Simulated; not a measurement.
# Ge8Eu2, PBE +U: a self-consistent calculation at fixed positions

Program: an electronic-structure code (development build), plane waves with its own PAW datasets. The cell is a known structure type with other elements put in, at an estimated volume. It was generated, and needn't be a real material.

## Input

Lengths are in Å, energies in eV and positions fractional. Keys for the starting density, mixing and convergence are left out.

```yaml
crystal:
  lattice:
    - [0.0, 4.70416032, 0.0]
    - [5.45404843, -2.35208067, 0.0]
    - [-1.45264594, 2.35208067, -8.20408795]
  atoms:
    - { symbol: Ge, position: [0.40451, 0.25814, 0.44912] }
    - { symbol: Ge, position: [0.59549, 0.74186, 0.55088] }
    - { symbol: Ge, position: [0.15147, 0.26137, 0.95843] }
    - { symbol: Ge, position: [0.84853, 0.73863, 0.04157] }
    - { symbol: Ge, position: [0.12513, 0.92911, 0.67885] }
    - { symbol: Ge, position: [0.87487, 0.07089, 0.32115] }
    - { symbol: Ge, position: [0.55169, 0.21847, 0.11509] }
    - { symbol: Ge, position: [0.44831, 0.78153, 0.88491] }
    - { symbol: Eu, position: [0.18161, 0.65051, 0.28729] }
    - { symbol: Eu, position: [0.81839, 0.34949, 0.71271] }
kpoints:
  mp_grid: { grid: [4, 4, 3], shift: [0.5, 0.0, 0.0] }
magnetization:
  spin_polarized: true
scf:
  occupations: { method: fermi_dirac, width: 0.0359 }
hamiltonian:
  pseudopotentials: { kind: paw }
  xc: pbe
  hubbard:
    projectors: all-electron-ortho-atomic
    sites: [{ species: Eu, l: f, u_eff: 2.65 }]
basis:
  ecutwfc: 420
```

## Result

- Free energy: -51893.7536 eV per cell, -5189.3754 eV per atom (its zero depends on the PAW datasets)
- Energy extrapolated to zero smearing: -51893.7424 eV per cell
- Valence electrons: 146
- k-points at the start of the run: 24
- Spin: collinear
- Total spin moment of the cell: about 14.2 μB

Electrons near each atom are the smooth valence density's integral over a sphere (radii in Å: Ge 1.40, Eu 1.40). The spheres may overlap, only waves up to 11 Å⁻¹ are summed, and the values aren't ionic charges. The spin moments are the program's own, from other spheres that don't overlap.

| Atom | Electrons | Spin moment, μB |
|---|---|---|
| Ge 1 | 12.91 | 0.00 |
| Ge 2 | 12.91 | 0.00 |
| Ge 3 | 12.81 | 0.01 |
| Ge 4 | 12.81 | 0.01 |
| Ge 5 | 12.85 | 0.00 |
| Ge 6 | 12.85 | 0.00 |
| Ge 7 | 12.78 | -0.01 |
| Ge 8 | 12.78 | -0.01 |
| Eu 9 | 14.89 | 6.86 |
| Eu 10 | 14.89 | 6.86 |

Long-wave Fourier components of the smooth valence density, as its integral over the cell times exp(-iG·r), in electrons:

| h k l | d, Å | Re | Im |
|---|---|---|---|
| 0 0 1 | 8.204 | 1.62 | 0.00 |
| 0 1 0 | 5.370 | 7.69 | 0.00 |
| 0 1 -1 | 4.902 | 2.40 | 0.00 |
| 1 -1 1 | 4.241 | -0.71 | 0.00 |
| 1 0 0 | 4.241 | -0.72 | 0.00 |
| 0 1 1 | 4.172 | -7.94 | 0.00 |
| 0 0 2 | 4.102 | 4.47 | 0.00 |
| 1 0 1 | 4.098 | 3.33 | 0.00 |
| 1 -1 0 | 4.098 | 3.31 | 0.00 |
| 0 1 -2 | 3.574 | -3.49 | 0.00 |
| 1 0 -1 | 3.506 | 5.70 | 0.00 |
| 1 -1 2 | 3.506 | 5.71 | 0.00 |
| 1 -1 -1 | 3.275 | -3.49 | 0.00 |
| 1 0 2 | 3.275 | -3.49 | 0.00 |

This state isn't known to be the ground state.
